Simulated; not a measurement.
# Nd2NO3Al, PBE: a self-consistent calculation at fixed positions

Program: an electronic-structure code (development build), plane waves with its own PAW datasets. The cell is strained, with displaced atoms. It was generated, and needn't be a real material.

## Input

Lengths are in Å, energies in eV and positions fractional. Keys for the starting density, mixing and convergence are left out.

```yaml
crystal:
  lattice:
    - [-0.054247, 3.539503, -0.107619]
    - [3.659734, -0.054247, 0.053924]
    - [1.71155, 1.924629, -5.931449]
  atoms:
    - { symbol: Nd, position: [0.622416, 0.6243, 0.690876] }
    - { symbol: "N", position: [0.161708, 0.189479, 0.642461] }
    - { symbol: O, position: [0.477563, 0.989145, 0.986195] }
    - { symbol: O, position: [0.997135, 0.481472, 0.954375] }
    - { symbol: Al, position: [0.023261, 0.061372, 0.997129] }
    - { symbol: O, position: [0.8194, 0.896507, 0.353038] }
    - { symbol: Nd, position: [0.326975, 0.351216, 0.284487] }
kpoints:
  mp_grid: { grid: [5, 5, 3], shift: [0.5, 0.0, 0.0] }
magnetization:
  spin_polarized: false
scf:
  occupations: { method: fermi_dirac }
  lower_state_search: "off"
hamiltonian:
  pseudopotentials: { kind: paw }
  xc: pbe
basis:
  ecutwfc: 420
```

## Result

- Free energy: -17290.0702 eV per cell, -2470.0100 eV per atom (its zero depends on the PAW datasets)
- Energy extrapolated to zero smearing: -17289.6324 eV per cell
- Valence electrons: 54
- k-points at the start of the run: 38
- Spin: not polarised

Electrons near each atom are the smooth valence density's integral over a sphere (radii in Å: Nd 1.40, N 1.02, O 0.95, Al 1.40). The spheres may overlap, only waves up to 11 Å⁻¹ are summed, and the values aren't ionic charges.

| Atom | Electrons |
|---|---|
| Nd 1 | 11.94 |
| N 2 | 4.95 |
| O 3 | 5.92 |
| O 4 | 5.98 |
| Al 5 | 5.62 |
| O 6 | 5.79 |
| Nd 7 | 11.92 |

Long-wave Fourier components of the smooth valence density, as its integral over the cell times exp(-iG·r), in electrons:

| h k l | d, Å | Re | Im |
|---|---|---|---|
| 0 0 1 | 5.894 | 0.13 | 0.83 |
| 0 1 0 | 3.522 | -4.19 | -2.16 |
| 0 1 1 | 3.465 | -5.23 | -4.22 |
| 1 0 1 | 3.442 | -4.68 | -2.50 |
| 1 0 0 | 3.330 | -4.06 | -1.13 |
| 0 0 2 | 2.947 | -3.77 | 2.45 |
| 0 1 -1 | 2.716 | 3.68 | 2.52 |
| 1 0 2 | 2.710 | 2.91 | 3.93 |
| 0 1 2 | 2.640 | 5.03 | 2.60 |
| 1 -1 0 | 2.579 | 9.21 | 3.45 |
| 1 0 -1 | 2.552 | 2.96 | -1.06 |
| 1 1 1 | 2.505 | 8.79 | -1.43 |
| 1 -1 1 | 2.420 | -12.3 | -3.53 |
| 1 1 2 | 2.325 | -14.2 | -4.88 |

This state isn't known to be the ground state.
